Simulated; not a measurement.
# B4La2Ni5, revPBE: a self-consistent calculation at fixed positions

Program: an electronic-structure code (development build), plane waves with its own PAW datasets. The cell is strained, with displaced atoms. It was generated, and needn't be a real material.

## Input

Lengths are in Å, energies in eV and positions fractional. Keys for the starting density, mixing and convergence are left out.

```yaml
crystal:
  lattice:
    - [-0.000636, 5.127895, -0.001054]
    - [4.860993, -2.564551, 0.001609]
    - [0.971167, 2.56496, -5.513629]
  atoms:
    - { symbol: B, position: [0.340874, 0.575613, 0.835216] }
    - { symbol: B, position: [0.600279, 0.387631, 0.146538] }
    - { symbol: La, position: [0.0953, 0.830471, 0.612606] }
    - { symbol: La, position: [0.92082, 0.220742, 0.332056] }
    - { symbol: Ni, position: [0.417582, 0.278343, 0.871515] }
    - { symbol: Ni, position: [0.066859, 0.702992, 0.136226] }
    - { symbol: Ni, position: [0.512255, 0.701039, 0.120818] }
    - { symbol: Ni, position: [0.932167, 0.251844, 0.88811] }
    - { symbol: Ni, position: [0.475753, 0.497538, 0.518183] }
    - { symbol: B, position: [0.432811, 0.038106, 0.139472] }
    - { symbol: B, position: [0.525145, 0.926858, 0.875933] }
kpoints:
  mp_grid: { grid: [5, 4, 3], shift: [0.0, 0.0, 0.5] }
magnetization:
  spin_polarized: false
scf:
  occupations: { method: fermi_dirac }
  lower_state_search: "off"
hamiltonian:
  pseudopotentials: { kind: paw }
  xc: revpbe
basis:
  ecutwfc: 420
```

## Result

- Free energy: -42360.7196 eV per cell, -3850.9745 eV per atom (its zero depends on the PAW datasets)
- Energy extrapolated to zero smearing: -42360.6408 eV per cell
- Valence electrons: 124
- k-points at the start of the run: 31
- Spin: not polarised

Electrons near each atom are the smooth valence density's integral over a sphere (radii in Å: B 1.15, La 1.40, Ni 1.38). The spheres may overlap, only waves up to 11 Å⁻¹ are summed, and the values aren't ionic charges.

| Atom | Electrons |
|---|---|
| B 1 | 3.50 |
| B 2 | 3.09 |
| La 3 | 8.35 |
| La 4 | 8.45 |
| Ni 5 | 18.20 |
| Ni 6 | 18.39 |
| Ni 7 | 18.37 |
| Ni 8 | 18.33 |
| Ni 9 | 18.01 |
| B 10 | 3.53 |
| B 11 | 3.40 |

Long-wave Fourier components of the smooth valence density, as its integral over the cell times exp(-iG·r), in electrons:

| h k l | d, Å | Re | Im |
|---|---|---|---|
| 0 0 1 | 5.513 | 26.3 | -1.12 |
| 0 1 0 | 4.787 | -23.3 | -2.21 |
| 1 0 1 | 4.308 | 8.06 | -4.11 |
| 1 -1 0 | 4.308 | 9.22 | 6.69 |
| 1 -1 1 | 4.068 | -11.8 | 14.2 |
| 1 0 0 | 4.066 | -11.9 | -10.2 |
| 0 1 1 | 3.971 | 35.3 | 0.37 |
| 0 1 -1 | 3.340 | -25.1 | -5.28 |
| 1 0 2 | 2.974 | -19.9 | 4.01 |
| 1 -1 -1 | 2.973 | -16.8 | -4.31 |
| 0 0 2 | 2.757 | 10.5 | -3.55 |
| 1 -1 2 | 2.745 | 4.73 | 6.56 |
| 1 0 -1 | 2.743 | 4.80 | 1.82 |
| 1 -2 0 | 2.726 | -19.9 | 3.71 |

This state isn't known to be the ground state.
